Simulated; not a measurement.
# Pb3O8V2, PBE: a self-consistent calculation at fixed positions

Program: an electronic-structure code (development build), plane waves with its own PAW datasets. The cell is strained, with displaced atoms. It was generated, and needn't be a real material.

## Input

Lengths are in Å, energies in eV and positions fractional. Keys for the starting density, mixing and convergence are left out.

```yaml
crystal:
  lattice:
    - [7.79109337, 0.02120514, -0.03248654]
    - [5.42446986, 5.54018983, -0.04318076]
    - [5.39413477, 2.26012565, 4.94474059]
  atoms:
    - { symbol: Pb, position: [0.01201365, 0.99818106, 0.99626022], spin: 0.0 }
    - { symbol: O, position: [0.34347463, 0.32703359, 0.32732277], spin: 0.0 }
    - { symbol: O, position: [0.66163115, 0.66326701, 0.6707523], spin: 0.0 }
    - { symbol: O, position: [0.27290311, 0.29206578, 0.7467976], spin: 0.0 }
    - { symbol: O, position: [0.75002233, 0.28529738, 0.28098011], spin: 0.0 }
    - { symbol: O, position: [0.28486612, 0.75318312, 0.27592438], spin: 0.0 }
    - { symbol: O, position: [0.71125746, 0.71845806, 0.25007743], spin: 0.0 }
    - { symbol: O, position: [0.71624149, 0.25343889, 0.71387074], spin: 0.0 }
    - { symbol: O, position: [0.25288077, 0.70821257, 0.72304563], spin: 0.0 }
    - { symbol: Pb, position: [0.20869848, 0.2091364, 0.20615142], spin: 0.0 }
    - { symbol: Pb, position: [0.78865286, 0.79646856, 0.79063732], spin: 0.0 }
    - { symbol: V, position: [0.41081135, 0.41800266, 0.41270428], spin: 2.0 }
    - { symbol: V, position: [0.58962175, 0.58432765, 0.59200826], spin: 2.0 }
kpoints:
  mp_grid: { grid: [4, 4, 4], shift: [0.0, 0.5, 0.5] }
magnetization:
  spin_polarized: true
scf:
  occupations: { method: fermi_dirac }
hamiltonian:
  pseudopotentials: { kind: paw }
  xc: pbe
basis:
  ecutwfc: 420
```

## Result

- Free energy: -46086.8104 eV per cell, -3545.1393 eV per atom (its zero depends on the PAW datasets)
- Energy extrapolated to zero smearing: -46086.8104 eV per cell
- Valence electrons: 116
- k-points at the start of the run: 32
- Spin: collinear, with every site's spin moment under 0.01 μB

Electrons near each atom are the smooth valence density's integral over a sphere (radii in Å: Pb 1.40, O 0.95, V 1.40). The spheres may overlap, only waves up to 11 Å⁻¹ are summed, and the values aren't ionic charges.

| Atom | Electrons |
|---|---|
| Pb 1 | 11.60 |
| O 2 | 5.67 |
| O 3 | 5.79 |
| O 4 | 5.71 |
| O 5 | 5.65 |
| O 6 | 5.68 |
| O 7 | 5.66 |
| O 8 | 5.69 |
| O 9 | 5.66 |
| Pb 10 | 11.65 |
| Pb 11 | 11.64 |
| V 12 | 15.17 |
| V 13 | 15.51 |

Long-wave Fourier components of the smooth valence density, as its integral over the cell times exp(-iG·r), in electrons:

| h k l | d, Å | Re | Im |
|---|---|---|---|
| 1 1 1 | 6.920 | -5.68 | -0.41 |
| 1 0 0 | 5.051 | -12.7 | -0.72 |
| 0 1 0 | 5.043 | -12.7 | 0.02 |
| 0 0 1 | 4.976 | -11.2 | 0.46 |
| 1 1 0 | 4.657 | 8.38 | -0.94 |
| 1 0 1 | 4.635 | 7.45 | -0.81 |
| 0 1 1 | 4.605 | 7.77 | -0.13 |
| 2 1 1 | 3.701 | -6.09 | -1.48 |
| 1 2 1 | 3.680 | -4.94 | -0.57 |
| 1 1 2 | 3.616 | -5.80 | 0.37 |
| 2 2 2 | 3.460 | -19.2 | 0.10 |
| 2 2 1 | 3.269 | 30.7 | -1.26 |
| 2 1 2 | 3.235 | 31.1 | -1.16 |
| 1 2 2 | 3.213 | 30.0 | -1.19 |

This state isn't known to be the ground state.
